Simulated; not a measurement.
# Ba2Mg2F8, r2SCAN: a self-consistent calculation at fixed positions

Program: an electronic-structure code (development build), plane waves with its own PAW datasets. The cell matches entry 2104451 of the Crystallography Open Database, at 1.023 times its volume per atom.

## Input

Lengths are in Å, energies in eV and positions fractional. Keys for the starting density, mixing and convergence are left out.

```yaml
crystal:
  lattice:
    - [2.0794066, 7.31244352, 0.0]
    - [2.0794066, -7.31244352, 0.0]
    - [0.0, 0.0, -5.8645207]
  atoms:
    - { symbol: Ba, position: [0.85166, 0.14834, 0.4658] }
    - { symbol: Ba, position: [0.14834, 0.85166, 0.9658] }
    - { symbol: Mg, position: [0.41447, 0.58553, 0.0] }
    - { symbol: Mg, position: [0.58553, 0.41447, 0.5] }
    - { symbol: F, position: [0.3045, 0.6955, 0.1955] }
    - { symbol: F, position: [0.6955, 0.3045, 0.6955] }
    - { symbol: F, position: [0.3347, 0.6653, 0.735] }
    - { symbol: F, position: [0.6653, 0.3347, 0.235] }
    - { symbol: F, position: [0.4755, 0.5245, 0.3108] }
    - { symbol: F, position: [0.5245, 0.4755, 0.8108] }
    - { symbol: F, position: [0.9211, 0.0789, 0.0092] }
    - { symbol: F, position: [0.0789, 0.9211, 0.5092] }
kpoints:
  mp_grid: { grid: [5, 5, 3], shift: [0.0, 0.0, 0.0] }
magnetization:
  spin_polarized: false
scf:
  occupations: { method: fermi_dirac }
  lower_state_search: "off"
hamiltonian:
  pseudopotentials: { kind: paw }
  xc: r2scan
basis:
  ecutwfc: 500
```

## Result

- Free energy: -22284.7488 eV per cell, -1857.0624 eV per atom (its zero depends on the PAW datasets)
- Energy extrapolated to zero smearing: -22284.7488 eV per cell
- Valence electrons: 96
- k-points at the start of the run: 18
- Spin: not polarised

Electrons near each atom are the smooth valence density's integral over a sphere (radii in Å: Ba 1.40, Mg 1.40, F 0.96). The spheres may overlap, only waves up to 11 Å⁻¹ are summed, and the values aren't ionic charges.

| Atom | Electrons |
|---|---|
| Ba 1 | 7.32 |
| Ba 2 | 7.32 |
| Mg 3 | 9.81 |
| Mg 4 | 9.81 |
| F 5 | 6.77 |
| F 6 | 6.77 |
| F 7 | 6.77 |
| F 8 | 6.77 |
| F 9 | 6.78 |
| F 10 | 6.78 |
| F 11 | 6.75 |
| F 12 | 6.75 |

Long-wave Fourier components of the smooth valence density, as its integral over the cell times exp(-iG·r), in electrons:

| h k l | d, Å | Re | Im |
|---|---|---|---|
| 1 -1 0 | 7.312 | 7.29 | 0.00 |
| 1 -1 1 | 4.575 | 3.14 | 14.3 |
| 1 -1 -1 | 4.575 | -3.14 | 14.3 |
| 0 1 0 | 4.000 | -19.2 | 0.00 |
| 1 0 0 | 4.000 | -19.2 | 0.00 |
| 2 -2 0 | 3.656 | -15.1 | 0.00 |
| 0 1 1 | 3.305 | 0.29 | 10.4 |
| 0 1 -1 | 3.305 | -0.29 | 10.4 |
| 1 0 1 | 3.305 | -0.29 | -10.4 |
| 1 0 -1 | 3.305 | 0.29 | -10.4 |
| 1 -2 0 | 3.164 | 5.47 | 0.00 |
| 2 -1 0 | 3.164 | 5.47 | 0.00 |
| 2 -2 1 | 3.103 | 4.95 | 21.1 |
| 2 -2 -1 | 3.103 | -4.95 | 21.1 |

This state isn't known to be the ground state.
